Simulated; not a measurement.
# F12Sr4Au2Dy2, PBE: a self-consistent calculation at fixed positions

Program: an electronic-structure code (development build), plane waves with its own PAW datasets. The cell is a slab in vacuum. It was generated, and needn't be a real material.

## Input

Lengths are in Å, energies in eV and positions fractional. Keys for the starting density, mixing and convergence are left out.

```yaml
crystal:
  lattice:
    - [8.70368, 0.0, 0.0]
    - [-0.291318, -6.152374, 0.0]
    - [0.0, 0.0, 13.077311]
  atoms:
    - { symbol: F, position: [0.878021, 0.127765, 0.061399] }
    - { symbol: F, position: [0.387988, 0.614142, 0.284258] }
    - { symbol: F, position: [0.373708, 0.619484, 0.064353] }
    - { symbol: F, position: [0.88666, 0.147231, 0.282271] }
    - { symbol: F, position: [0.390461, 0.127397, 0.049199] }
    - { symbol: F, position: [0.888445, 0.621371, 0.29571] }
    - { symbol: F, position: [0.87714, 0.620811, 0.05454] }
    - { symbol: F, position: [0.394097, 0.099806, 0.288306] }
    - { symbol: F, position: [0.614621, 0.349386, 0.17162] }
    - { symbol: F, position: [0.119834, 0.873239, 0.406707] }
    - { symbol: F, position: [0.127385, 0.360472, 0.176207] }
    - { symbol: F, position: [0.641563, 0.846382, 0.404011] }
    - { symbol: Sr, position: [0.644405, 0.870476, 0.178754] }
    - { symbol: Sr, position: [0.125172, 0.378572, 0.405753] }
    - { symbol: Sr, position: [0.128209, 0.871564, 0.162668] }
    - { symbol: Sr, position: [0.657855, 0.382612, 0.413687] }
    - { symbol: Au, position: [0.386037, 0.370254, 0.171769] }
    - { symbol: Au, position: [0.870148, 0.870897, 0.410549] }
    - { symbol: Dy, position: [0.875765, 0.352279, 0.174445] }
    - { symbol: Dy, position: [0.381963, 0.872011, 0.394564] }
kpoints:
  mp_grid: { grid: [2, 3, 1], shift: [0.0, 0.5, 0.0] }
magnetization:
  spin_polarized: false
scf:
  occupations: { method: fermi_dirac }
  lower_state_search: "off"
hamiltonian:
  pseudopotentials: { kind: paw }
  xc: pbe
basis:
  ecutwfc: 420
```

## Result

- Free energy: -71389.2624 eV per cell, -3569.4631 eV per atom (its zero depends on the PAW datasets)
- Energy extrapolated to zero smearing: -71388.4024 eV per cell
- Valence electrons: 202
- k-points at the start of the run: 4
- Spin: not polarised

Electrons near each atom are the smooth valence density's integral over a sphere (radii in Å: F 0.96, Sr 1.40, Au 1.40, Dy 1.40). The spheres may overlap, only waves up to 11 Å⁻¹ are summed, and the values aren't ionic charges.

| Atom | Electrons |
|---|---|
| F 1 | 6.71 |
| F 2 | 6.74 |
| F 3 | 6.65 |
| F 4 | 6.81 |
| F 5 | 6.62 |
| F 6 | 6.72 |
| F 7 | 6.65 |
| F 8 | 6.76 |
| F 9 | 6.75 |
| F 10 | 6.69 |
| F 11 | 6.71 |
| F 12 | 6.75 |
| Sr 13 | 7.85 |
| Sr 14 | 7.90 |
| Sr 15 | 7.84 |
| Sr 16 | 7.91 |
| Au 17 | 18.07 |
| Au 18 | 17.99 |
| Dy 19 | 18.54 |
| Dy 20 | 18.28 |

Long-wave Fourier components of the smooth valence density, as its integral over the cell times exp(-iG·r), in electrons:

| h k l | d, Å | Re | Im |
|---|---|---|---|
| 0 0 1 | 13.077 | -5.51 | -138 |
| 1 0 0 | 8.694 | 0.15 | 4.24 |
| 1 0 1 | 7.240 | 0.37 | -1.63 |
| 1 0 -1 | 7.240 | -3.39 | -3.50 |
| 0 0 2 | 6.539 | -15.7 | 1.44 |
| 0 1 0 | 6.152 | 0.35 | -1.92 |
| 0 1 1 | 5.567 | -34.1 | -25.9 |
| 0 1 -1 | 5.567 | -16.8 | -37.7 |
| 1 0 2 | 5.226 | 2.06 | 1.48 |
| 1 0 -2 | 5.226 | 2.96 | 1.88 |
| 1 -1 0 | 5.138 | -2.05 | 1.91 |
| 1 1 0 | 4.914 | 1.09 | -1.76 |
| 1 -1 1 | 4.782 | 2.23 | 2.56 |
| 1 -1 -1 | 4.782 | -4.25 | -3.80 |

This state isn't known to be the ground state.
